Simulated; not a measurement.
# EuSe, r2SCAN: a self-consistent calculation at fixed positions

Program: an electronic-structure code (development build), plane waves with its own PAW datasets. The cell is a known structure type with other elements put in, at an estimated volume. It was generated, and needn't be a real material.

## Input

Lengths are in Å, energies in eV and positions fractional. Keys for the starting density, mixing and convergence are left out.

```yaml
crystal:
  lattice:
    - [0.0, 3.13590824, 3.13590824]
    - [3.13590824, 0.0, 3.13590824]
    - [3.13590824, 3.13590824, 0.0]
  atoms:
    - { symbol: Eu, position: [0.0, 0.0, 0.0], spin: 7.0 }
    - { symbol: Se, position: [0.5, 0.5, 0.5] }
kpoints:
  mp_grid: { grid: [5, 5, 5], shift: [0.0, 0.0, 0.0] }
magnetization:
  spin_polarized: true
scf:
  occupations: { method: fermi_dirac, width: 0.014 }
hamiltonian:
  pseudopotentials: { kind: paw }
  xc: r2scan
basis:
  ecutwfc: 500
```

## Result

- Free energy: -14262.9688 eV per cell, -7131.4844 eV per atom (its zero depends on the PAW datasets)
- Energy extrapolated to zero smearing: -14262.9683 eV per cell
- Valence electrons: 33
- k-points at the start of the run: 10
- Spin: collinear
- Total spin moment of the cell: about 7.0 μB

Electrons near each atom are the smooth valence density's integral over a sphere (radii in Å: Eu 1.40, Se 1.40). The spheres may overlap, only waves up to 11 Å⁻¹ are summed, and the values aren't ionic charges. The spin moments are the program's own, from other spheres that don't overlap.

| Atom | Electrons | Spin moment, μB |
|---|---|---|
| Eu 1 | 14.83 | 6.87 |
| Se 2 | 15.14 | -0.07 |

Long-wave Fourier components of the smooth valence density, as its integral over the cell times exp(-iG·r), in electrons:

| h k l | d, Å | Re | Im |
|---|---|---|---|
| 0 0 1 | 3.621 | -0.99 | 0.00 |
| 0 1 0 | 3.621 | -0.99 | 0.00 |
| 1 0 0 | 3.621 | -0.99 | 0.00 |
| 1 1 1 | 3.621 | -0.99 | 0.00 |
| 0 1 1 | 3.136 | 21.4 | 0.00 |
| 1 0 1 | 3.136 | 21.4 | 0.00 |
| 1 1 0 | 3.136 | 21.4 | 0.00 |
| 1 2 1 | 2.217 | 15.6 | 0.00 |
| 2 1 1 | 2.217 | 15.6 | 0.00 |
| 0 1 -1 | 2.217 | 15.6 | 0.00 |
| 1 0 -1 | 2.217 | 15.6 | 0.00 |
| 1 1 2 | 2.217 | 15.6 | 0.00 |
| 1 -1 0 | 2.217 | 15.6 | 0.00 |
| 0 1 2 | 1.891 | -1.72 | 0.00 |

This state isn't known to be the ground state.
